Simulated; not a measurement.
# Pr4Bi2, r2SCAN: a self-consistent calculation at fixed positions

Program: an electronic-structure code (development build), plane waves with its own PAW datasets. The cell is a known structure type with other elements put in, at an estimated volume. It was generated, and needn't be a real material.

## Input

Lengths are in Å, energies in eV and positions fractional. Keys for the starting density, mixing and convergence are left out.

```yaml
crystal:
  lattice:
    - [2.81652458, 4.8783632, 0.0]
    - [-2.81652458, 4.8783632, 0.0]
    - [0.0, 0.0, 6.95559017]
  atoms:
    - { symbol: Pr, position: [0.0, 0.0, 0.0] }
    - { symbol: Pr, position: [0.0, 0.0, 0.5] }
    - { symbol: Bi, position: [0.3333, 0.3334, 0.25] }
    - { symbol: Bi, position: [0.6666, 0.6667, 0.75] }
    - { symbol: Pr, position: [0.3333, 0.3334, 0.75] }
    - { symbol: Pr, position: [0.6666, 0.6667, 0.25] }
kpoints:
  mp_grid: { grid: [4, 4, 3], shift: [0.0, 0.0, 0.0] }
magnetization:
  spin_polarized: false
scf:
  occupations: { method: fermi_dirac }
  lower_state_search: standard
hamiltonian:
  pseudopotentials: { kind: paw }
  xc: r2scan
basis:
  ecutwfc: 500
```

## Result

- Free energy: -52615.6713 eV per cell, -8769.2785 eV per atom (its zero depends on the PAW datasets)
- Energy extrapolated to zero smearing: -52615.1026 eV per cell
- Valence electrons: 82
- k-points at the start of the run: 26 (the crystal's symmetry wasn't imposed)
- Spin: not polarised

Electrons near each atom are the smooth valence density's integral over a sphere (radii in Å: Pr 1.40, Bi 1.40). The spheres may overlap, only waves up to 11 Å⁻¹ are summed, and the values aren't ionic charges.

| Atom | Electrons |
|---|---|
| Pr 1 | 10.46 |
| Pr 2 | 10.46 |
| Bi 3 | 12.98 |
| Bi 4 | 12.98 |
| Pr 5 | 10.44 |
| Pr 6 | 10.44 |

Long-wave Fourier components of the smooth valence density, as its integral over the cell times exp(-iG·r), in electrons:

| h k l | d, Å | Re | Im |
|---|---|---|---|
| 0 1 0 | 4.878 | -2.40 | 0.01 |
| 1 0 0 | 4.878 | -2.40 | -0.01 |
| 1 1 0 | 4.878 | -2.39 | 0.00 |
| 0 1 1 | 3.994 | -4.34 | -0.01 |
| 0 1 -1 | 3.994 | 4.34 | -0.01 |
| 1 0 1 | 3.994 | -4.34 | -0.01 |
| 1 0 -1 | 3.994 | 4.34 | -0.01 |
| 1 1 1 | 3.994 | 4.34 | 0.01 |
| 1 1 -1 | 3.994 | -4.34 | 0.01 |
| 0 0 2 | 3.478 | -18.7 | -0.01 |
| 0 1 2 | 2.832 | 22.6 | -0.02 |
| 0 1 -2 | 2.832 | 22.6 | 0.01 |
| 1 0 2 | 2.832 | 22.6 | -0.01 |
| 1 0 -2 | 2.832 | 22.6 | 0.02 |

This state isn't known to be the ground state.
